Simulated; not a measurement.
# Y2W2As8, PBEsol with spin-orbit coupling: a self-consistent calculation at fixed positions

Program: an electronic-structure code (development build), plane waves with its own PAW datasets. The cell is a known structure type with other elements put in, at an estimated volume. It was generated, and needn't be a real material.

## Input

Lengths are in Å, energies in eV and positions fractional. Keys for the starting density, mixing and convergence are left out.

```yaml
crystal:
  lattice:
    - [-4.374371, 4.374371, 3.863823]
    - [4.374371, -4.374371, 3.863823]
    - [4.374371, 4.374371, -3.863823]
  atoms:
    - { symbol: "Y", position: [0.875, 0.125, 0.75] }
    - { symbol: "Y", position: [0.125, 0.875, 0.25] }
    - { symbol: W, position: [0.625, 0.375, 0.25] }
    - { symbol: W, position: [0.375, 0.625, 0.75] }
    - { symbol: As, position: [0.6353, 0.2001, 0.4352] }
    - { symbol: As, position: [0.2001, 0.2649, 0.5648] }
    - { symbol: As, position: [0.2649, 0.2001, 0.0648] }
    - { symbol: As, position: [0.2001, 0.6353, 0.9352] }
    - { symbol: As, position: [0.3647, 0.7999, 0.5648] }
    - { symbol: As, position: [0.7999, 0.3647, 0.0648] }
    - { symbol: As, position: [0.7351, 0.7999, 0.9352] }
    - { symbol: As, position: [0.7999, 0.7351, 0.4352] }
kpoints:
  mp_grid: { grid: [3, 3, 3], shift: [0.0, 0.0, 0.0] }
magnetization:
  noncollinear: true
  spin_orbit: true
scf:
  occupations: { method: gaussian, width: 0.1165 }
hamiltonian:
  pseudopotentials: { kind: paw_fr }
  xc: pbesol
basis:
  ecutwfc: 420
```

## Result

- Free energy: -66650.4289 eV per cell, -5554.2024 eV per atom (its zero depends on the PAW datasets)
- Energy extrapolated to zero smearing: -66650.3870 eV per cell
- Valence electrons: 170
- k-points at the start of the run: 6
- Spin: spinor wavefunctions, with every site's spin moment under 0.01 μB

Electrons near each atom are the smooth valence density's integral over a sphere (radii in Å: Y 1.40, W 1.40, As 1.40). The spheres may overlap, only waves up to 11 Å⁻¹ are summed, and the values aren't ionic charges.

| Atom | Electrons |
|---|---|
| Y 1 | 8.98 |
| Y 2 | 8.98 |
| W 3 | 13.84 |
| W 4 | 13.84 |
| As 5 | 14.47 |
| As 6 | 14.47 |
| As 7 | 14.47 |
| As 8 | 14.47 |
| As 9 | 14.47 |
| As 10 | 14.47 |
| As 11 | 14.47 |
| As 12 | 14.47 |

Long-wave Fourier components of the smooth valence density, as its integral over the cell times exp(-iG·r), in electrons:

| h k l | d, Å | Re | Im |
|---|---|---|---|
| 0 1 0 | 5.792 | -7.90 | 0.00 |
| 0 1 -1 | 5.792 | 7.90 | 0.00 |
| 1 0 0 | 5.792 | -7.90 | 0.00 |
| 1 0 -1 | 5.792 | -7.90 | 0.00 |
| 1 -1 1 | 4.374 | -50.3 | 0.00 |
| 1 -1 -1 | 4.374 | 50.3 | 0.00 |
| 0 1 1 | 3.491 | -29.4 | 0.00 |
| 0 1 -2 | 3.491 | 29.4 | 0.00 |
| 1 0 1 | 3.491 | 29.4 | 0.00 |
| 1 0 -2 | 3.491 | 29.4 | 0.00 |
| 1 -2 0 | 3.491 | 29.4 | 0.00 |
| 1 -2 1 | 3.491 | 29.4 | 0.00 |
| 2 -1 0 | 3.491 | 29.4 | 0.00 |
| 2 -1 -1 | 3.491 | -29.4 | 0.00 |

This state isn't known to be the ground state.
